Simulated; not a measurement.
# Zr2Fe2Cl12, PBE: a self-consistent calculation at fixed positions

Program: an electronic-structure code (development build), plane waves with its own PAW datasets. The cell is strained, with displaced atoms. It was generated, and needn't be a real material.

## Input

Lengths are in Å, energies in eV and positions fractional. Keys for the starting density, mixing and convergence are left out.

```yaml
crystal:
  lattice:
    - [3.143064, 5.398619, -0.050642]
    - [-3.168456, 5.413279, -0.100126]
    - [0.092827, -0.163287, 11.912338]
  atoms:
    - { symbol: Zr, position: [0.671341, 0.660213, 0.750585] }
    - { symbol: Zr, position: [0.317083, 0.333858, 0.263388] }
    - { symbol: Fe, position: [0.98692, 0.995418, 0.74535] }
    - { symbol: Fe, position: [0.007401, 0.99625, 0.249405] }
    - { symbol: Cl, position: [0.343461, 0.961137, 0.618055] }
    - { symbol: Cl, position: [0.716104, 0.333907, 0.633779] }
    - { symbol: Cl, position: [0.991052, 0.676659, 0.633464] }
    - { symbol: Cl, position: [0.727826, 0.95014, 0.865207] }
    - { symbol: Cl, position: [0.961211, 0.338105, 0.873774] }
    - { symbol: Cl, position: [0.326543, 0.711801, 0.858725] }
    - { symbol: Cl, position: [0.692955, 0.020866, 0.368601] }
    - { symbol: Cl, position: [0.307557, 0.680206, 0.367765] }
    - { symbol: Cl, position: [0.020319, 0.295478, 0.369892] }
    - { symbol: Cl, position: [0.33045, 0.022038, 0.136361] }
    - { symbol: Cl, position: [0.010391, 0.676251, 0.132379] }
    - { symbol: Cl, position: [0.663438, 0.305224, 0.137617] }
kpoints:
  mp_grid: { grid: [4, 4, 2], shift: [0.0, 0.0, 0.5] }
magnetization:
  spin_polarized: false
scf:
  occupations: { method: fermi_dirac }
  lower_state_search: "off"
hamiltonian:
  pseudopotentials: { kind: paw }
  xc: pbe
basis:
  ecutwfc: 420
```

## Result

- Free energy: -30302.0845 eV per cell, -1893.8803 eV per atom (its zero depends on the PAW datasets)
- Energy extrapolated to zero smearing: -30302.0310 eV per cell
- Valence electrons: 140
- k-points at the start of the run: 16
- Spin: not polarised

Electrons near each atom are the smooth valence density's integral over a sphere (radii in Å: Zr 1.40, Fe 1.40, Cl 1.28). The spheres may overlap, only waves up to 11 Å⁻¹ are summed, and the values aren't ionic charges.

| Atom | Electrons |
|---|---|
| Zr 1 | 10.12 |
| Zr 2 | 9.99 |
| Fe 3 | 15.46 |
| Fe 4 | 15.46 |
| Cl 5 | 6.19 |
| Cl 6 | 6.30 |
| Cl 7 | 6.25 |
| Cl 8 | 6.30 |
| Cl 9 | 6.22 |
| Cl 10 | 6.26 |
| Cl 11 | 6.22 |
| Cl 12 | 6.25 |
| Cl 13 | 6.28 |
| Cl 14 | 6.24 |
| Cl 15 | 6.20 |
| Cl 16 | 6.20 |

Long-wave Fourier components of the smooth valence density, as its integral over the cell times exp(-iG·r), in electrons:

| h k l | d, Å | Re | Im |
|---|---|---|---|
| 0 0 1 | 11.908 | -2.19 | -0.34 |
| 0 0 2 | 5.954 | -54.1 | 0.60 |
| 0 1 0 | 5.460 | 22.7 | 2.50 |
| 1 0 0 | 5.440 | 25.1 | 2.15 |
| 1 1 0 | 5.404 | 22.4 | -0.52 |
| 0 1 -1 | 5.016 | 19.3 | 2.64 |
| 1 1 -1 | 4.973 | -17.9 | -0.23 |
| 1 0 -1 | 4.949 | 20.3 | 1.02 |
| 1 0 1 | 4.947 | -20.5 | 2.62 |
| 0 1 1 | 4.913 | -19.7 | -0.88 |
| 1 1 1 | 4.871 | 15.6 | 1.44 |
| 0 1 -2 | 4.080 | -18.3 | -0.88 |
| 1 1 -2 | 4.058 | -18.7 | -2.25 |
| 1 0 -2 | 4.017 | -19.6 | -1.60 |

This state isn't known to be the ground state.
